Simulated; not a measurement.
# Se7Mo2Ag3, a composed functional: a self-consistent calculation at fixed positions

Program: an electronic-structure code (development build), plane waves with its own PAW datasets. The cell is a stack of two films. It was generated, and needn't be a real material.

## Input

Lengths are in Å, energies in eV and positions fractional. Keys for the starting density, mixing and convergence are left out.

```yaml
crystal:
  lattice:
    - [3.543321, 0.034968, -0.060691]
    - [1.801943, 3.19293, -0.061127]
    - [-0.380073, -0.222587, 22.900152]
  atoms:
    - { symbol: Se, position: [0.429885, 0.273991, 0.289267] }
    - { symbol: Se, position: [0.7779, 0.541079, 0.05569] }
    - { symbol: Se, position: [0.48994, 0.252928, 0.404692] }
    - { symbol: Se, position: [0.777673, 0.598606, 0.179312] }
    - { symbol: Mo, position: [0.48149, 0.254893, 0.122125] }
    - { symbol: Mo, position: [0.761, 0.629474, 0.35292] }
    - { symbol: Ag, position: [0.852859, 0.596061, 0.527986] }
    - { symbol: Ag, position: [0.188985, 0.910364, 0.703638] }
    - { symbol: Ag, position: [0.514082, 0.249832, 0.876602] }
    - { symbol: Se, position: [0.186166, 0.88492, 0.574645] }
    - { symbol: Se, position: [0.550142, 0.234041, 0.752915] }
    - { symbol: Se, position: [0.84334, 0.600612, 0.920085] }
kpoints:
  mp_grid: { grid: [6, 6, 1], shift: [0.0, 0.5, 0.5] }
magnetization:
  spin_polarized: false
scf:
  occupations: { method: fermi_dirac }
  lower_state_search: "off"
hamiltonian:
  pseudopotentials: { kind: paw }
  xc: { exchange: { rpbe: 0.83, slater: 0.17 }, correlation: pbesol }
basis:
  ecutwfc: 420
```

## Result

- Free energy: -70821.1688 eV per cell, -5901.7641 eV per atom (its zero depends on the PAW datasets)
- Energy extrapolated to zero smearing: -70821.0534 eV per cell
- Valence electrons: 197
- k-points at the start of the run: 18
- Spin: not polarised

Electrons near each atom are the smooth valence density's integral over a sphere (radii in Å: Se 1.40, Mo 1.40, Ag 1.40). The spheres may overlap, only waves up to 11 Å⁻¹ are summed, and the values aren't ionic charges.

| Atom | Electrons |
|---|---|
| Se 1 | 15.22 |
| Se 2 | 15.11 |
| Se 3 | 15.50 |
| Se 4 | 15.34 |
| Mo 5 | 12.85 |
| Mo 6 | 13.03 |
| Ag 7 | 18.42 |
| Ag 8 | 18.33 |
| Ag 9 | 18.46 |
| Se 10 | 15.39 |
| Se 11 | 15.27 |
| Se 12 | 15.38 |

Long-wave Fourier components of the smooth valence density, as its integral over the cell times exp(-iG·r), in electrons:

| h k l | d, Å | Re | Im |
|---|---|---|---|
| 0 0 1 | 22.887 | -4.09 | 0.48 |
| 0 0 2 | 11.444 | -4.81 | 2.34 |
| 0 0 3 | 7.629 | -6.45 | -1.66 |
| 0 0 4 | 5.722 | -18.0 | -5.76 |
| 0 0 5 | 4.577 | -35.7 | 39.9 |
| 0 0 6 | 3.814 | -29.0 | -48.9 |
| 0 0 7 | 3.270 | 20.2 | -14.1 |
| 0 1 0 | 3.175 | -27.1 | -11.0 |
| 0 1 -1 | 3.153 | -13.0 | -39.2 |
| 0 1 1 | 3.136 | -23.7 | 16.1 |
| 1 1 0 | 3.118 | -22.0 | 10.3 |
| 1 1 -1 | 3.106 | -11.2 | -27.5 |
| 0 1 -2 | 3.074 | -48.1 | 30.0 |
| 1 1 1 | 3.074 | -11.8 | 28.5 |

This state isn't known to be the ground state.
